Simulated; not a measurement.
# N8, a composed functional: a self-consistent calculation at fixed positions

Program: an electronic-structure code (development build), plane waves with its own PAW datasets. The cell matches entry 9008571 of the Crystallography Open Database, at 0.981 times its volume per atom.

## Input

Lengths are in Å, energies in eV and positions fractional. Keys for the starting density, mixing and convergence are left out.

```yaml
crystal:
  lattice:
    - [5.60720597, 0.0, 0.0]
    - [0.0, 5.60720597, 0.0]
    - [0.0, 0.0, 5.60720597]
  atoms:
    - { symbol: "N", position: [0.054, 0.054, 0.054] }
    - { symbol: "N", position: [0.446, 0.946, 0.554] }
    - { symbol: "N", position: [0.554, 0.446, 0.946] }
    - { symbol: "N", position: [0.946, 0.554, 0.446] }
    - { symbol: "N", position: [0.946, 0.946, 0.946] }
    - { symbol: "N", position: [0.554, 0.054, 0.446] }
    - { symbol: "N", position: [0.446, 0.554, 0.054] }
    - { symbol: "N", position: [0.054, 0.446, 0.554] }
kpoints:
  mp_grid: { grid: [3, 3, 3], shift: [0.0, 0.0, 0.0] }
magnetization:
  spin_polarized: false
scf:
  occupations: { method: fermi_dirac }
  lower_state_search: "off"
hamiltonian:
  pseudopotentials: { kind: paw }
  xc:
    exchange: { pbe: { weight: 1.0, kappa: 1.269, mu: 0.1967 } }
    correlation: lyp
basis:
  ecutwfc: 420
```

## Result

- Free energy: -3072.2976 eV per cell, -384.0372 eV per atom (its zero depends on the PAW datasets)
- Energy extrapolated to zero smearing: -3072.2976 eV per cell
- Valence electrons: 40
- k-points at the start of the run: 4
- Spin: not polarised

Electrons near each atom are the smooth valence density's integral over a sphere (radii in Å: N 1.02). The spheres may overlap, only waves up to 11 Å⁻¹ are summed, and the values aren't ionic charges.

| Atom | Electrons |
|---|---|
| N 1 | 5.73 |
| N 2 | 5.73 |
| N 3 | 5.73 |
| N 4 | 5.73 |
| N 5 | 5.73 |
| N 6 | 5.73 |
| N 7 | 5.73 |
| N 8 | 5.73 |

Long-wave Fourier components of the smooth valence density, as its integral over the cell times exp(-iG·r), in electrons:

| h k l | d, Å | Re | Im |
|---|---|---|---|
| 1 1 1 | 3.237 | 22.9 | 0.00 |
| 1 1 -1 | 3.237 | 22.9 | 0.00 |
| 1 -1 1 | 3.237 | 22.9 | 0.00 |
| 1 -1 -1 | 3.237 | 22.9 | 0.00 |
| 0 0 2 | 2.804 | 18.8 | 0.00 |
| 0 2 0 | 2.804 | 18.8 | 0.00 |
| 2 0 0 | 2.804 | 18.8 | 0.00 |
| 0 2 1 | 2.508 | -4.96 | 0.00 |
| 0 2 -1 | 2.508 | 4.96 | 0.00 |
| 1 0 2 | 2.508 | -4.96 | 0.00 |
| 1 0 -2 | 2.508 | 4.96 | 0.00 |
| 2 1 0 | 2.508 | -4.96 | 0.00 |
| 2 -1 0 | 2.508 | 4.96 | 0.00 |
| 1 1 2 | 2.289 | -4.09 | 0.00 |

This state isn't known to be the ground state.
